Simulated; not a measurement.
# Al2Th, PBEsol: a self-consistent calculation at fixed positions

Program: an electronic-structure code (development build), plane waves with its own PAW datasets. The cell matches entry 2310353 of the Crystallography Open Database, at 0.973 times its volume per atom.

## Input

Lengths are in Å, energies in eV and positions fractional. Keys for the starting density, mixing and convergence are left out.

```yaml
crystal:
  lattice:
    - [4.348286, 0.0, 0.0]
    - [-2.174143, 3.765727, 0.0]
    - [0.0, 0.0, 4.124331]
  atoms:
    - { symbol: Al, position: [0.3333, 0.6667, 0.5] }
    - { symbol: Al, position: [0.6666, 0.3333, 0.5] }
    - { symbol: Th, position: [0.0, 0.0, 0.0] }
kpoints:
  mp_grid: { grid: [5, 5, 5], shift: [0.0, 0.0, 0.5] }
magnetization:
  spin_polarized: false
scf:
  occupations: { method: fermi_dirac }
  lower_state_search: "off"
hamiltonian:
  pseudopotentials: { kind: paw }
  xc: pbesol
basis:
  ecutwfc: 420
```

## Result

- Free energy: -14106.4556 eV per cell, -4702.1519 eV per atom (its zero depends on the PAW datasets)
- Energy extrapolated to zero smearing: -14106.4369 eV per cell
- Valence electrons: 18
- k-points at the start of the run: 27
- Spin: not polarised

Electrons near each atom are the smooth valence density's integral over a sphere (radii in Å: Al 1.40, Th 1.40). The spheres may overlap, only waves up to 11 Å⁻¹ are summed, and the values aren't ionic charges.

| Atom | Electrons |
|---|---|
| Al 1 | 2.32 |
| Al 2 | 2.32 |
| Th 3 | 8.51 |

Long-wave Fourier components of the smooth valence density, as its integral over the cell times exp(-iG·r), in electrons:

| h k l | d, Å | Re | Im |
|---|---|---|---|
| 0 0 1 | 4.124 | 3.73 | 0.00 |
| 0 1 0 | 3.766 | 4.47 | 0.00 |
| 1 0 0 | 3.766 | 4.47 | 0.00 |
| 1 -1 0 | 3.766 | 4.47 | 0.00 |
| 0 1 1 | 2.781 | 3.47 | 0.00 |
| 0 1 -1 | 2.781 | 3.47 | 0.00 |
| 1 0 1 | 2.781 | 3.47 | 0.00 |
| 1 0 -1 | 2.781 | 3.47 | 0.00 |
| 1 -1 1 | 2.781 | 3.47 | 0.00 |
| 1 -1 -1 | 2.781 | 3.47 | 0.00 |
| 1 1 0 | 2.174 | 1.36 | 0.00 |
| 1 -2 0 | 2.174 | 1.36 | 0.00 |
| 2 -1 0 | 2.174 | 1.36 | 0.00 |
| 0 0 2 | 2.062 | 1.04 | 0.00 |

This state isn't known to be the ground state.
